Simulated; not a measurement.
# Li4Cl4O8, PBE: a self-consistent calculation at fixed positions

Program: an electronic-structure code (development build), plane waves with its own PAW datasets. The cell is strained, with displaced atoms. It was generated, and needn't be a real material.

## Input

Lengths are in Å, energies in eV and positions fractional. Keys for the starting density, mixing and convergence are left out.

```yaml
crystal:
  lattice:
    - [4.732, 5.2e-05, -3.4e-05]
    - [5.2e-05, 4.732027, -1.0e-06]
    - [-7.4e-05, -3.0e-06, 10.319265]
  atoms:
    - { symbol: Li, position: [0.260314, 0.746074, 0.248652] }
    - { symbol: Li, position: [0.746838, 0.249619, 0.749036] }
    - { symbol: Li, position: [0.764396, 0.257447, 0.250346] }
    - { symbol: Li, position: [0.252913, 0.758629, 0.750356] }
    - { symbol: Cl, position: [0.751871, 0.759491, 0.066553] }
    - { symbol: Cl, position: [0.748012, 0.751178, 0.571259] }
    - { symbol: Cl, position: [0.250199, 0.250671, 0.428764] }
    - { symbol: Cl, position: [0.241667, 0.258043, 0.929957] }
    - { symbol: O, position: [0.563881, 0.555573, 0.157254] }
    - { symbol: O, position: [0.938567, 0.542292, 0.654611] }
    - { symbol: O, position: [0.9525, 0.935152, 0.154222] }
    - { symbol: O, position: [0.554522, 0.946639, 0.656642] }
    - { symbol: O, position: [0.059565, 0.440721, 0.343806] }
    - { symbol: O, position: [0.440016, 0.458131, 0.849072] }
    - { symbol: O, position: [0.438085, 0.063112, 0.343535] }
    - { symbol: O, position: [0.058617, 0.045517, 0.840094] }
kpoints:
  mp_grid: { grid: [4, 4, 2], shift: [0.0, 0.0, 0.0] }
magnetization:
  spin_polarized: false
scf:
  occupations: { method: fermi_dirac }
  lower_state_search: "off"
hamiltonian:
  pseudopotentials: { kind: paw }
  xc: pbe
basis:
  ecutwfc: 420
```

## Result

- Free energy: -9667.9850 eV per cell, -604.2491 eV per atom (its zero depends on the PAW datasets)
- Energy extrapolated to zero smearing: -9667.9850 eV per cell
- Valence electrons: 88
- k-points at the start of the run: 20
- Spin: not polarised

Electrons near each atom are the smooth valence density's integral over a sphere (radii in Å: Li 1.40, Cl 1.28, O 0.95). The spheres may overlap, only waves up to 11 Å⁻¹ are summed, and the values aren't ionic charges.

| Atom | Electrons |
|---|---|
| Li 1 | 3.54 |
| Li 2 | 3.53 |
| Li 3 | 3.51 |
| Li 4 | 3.64 |
| Cl 5 | 7.30 |
| Cl 6 | 7.31 |
| Cl 7 | 7.61 |
| Cl 8 | 7.22 |
| O 9 | 5.75 |
| O 10 | 5.76 |
| O 11 | 5.82 |
| O 12 | 5.80 |
| O 13 | 5.84 |
| O 14 | 5.78 |
| O 15 | 5.85 |
| O 16 | 5.74 |

Long-wave Fourier components of the smooth valence density, as its integral over the cell times exp(-iG·r), in electrons:

| h k l | d, Å | Re | Im |
|---|---|---|---|
| 0 0 1 | 10.319 | 0.15 | 0.08 |
| 0 0 2 | 5.160 | -12.4 | 0.06 |
| 0 1 0 | 4.732 | -0.29 | 0.20 |
| 1 0 0 | 4.732 | 0.38 | -0.42 |
| 1 0 -1 | 4.301 | 0.61 | 0.05 |
| 0 1 -1 | 4.301 | 0.37 | 0.75 |
| 0 1 1 | 4.301 | -0.50 | 1.49 |
| 1 0 1 | 4.301 | -0.11 | -0.15 |
| 1 0 -2 | 3.487 | -24.7 | 0.41 |
| 0 1 -2 | 3.487 | -23.8 | 0.53 |
| 0 1 2 | 3.487 | 23.2 | -0.40 |
| 1 0 2 | 3.487 | 24.5 | 0.13 |
| 0 0 3 | 3.440 | 0.45 | 0.26 |
| 1 1 0 | 3.346 | -11.1 | -0.93 |

This state isn't known to be the ground state.
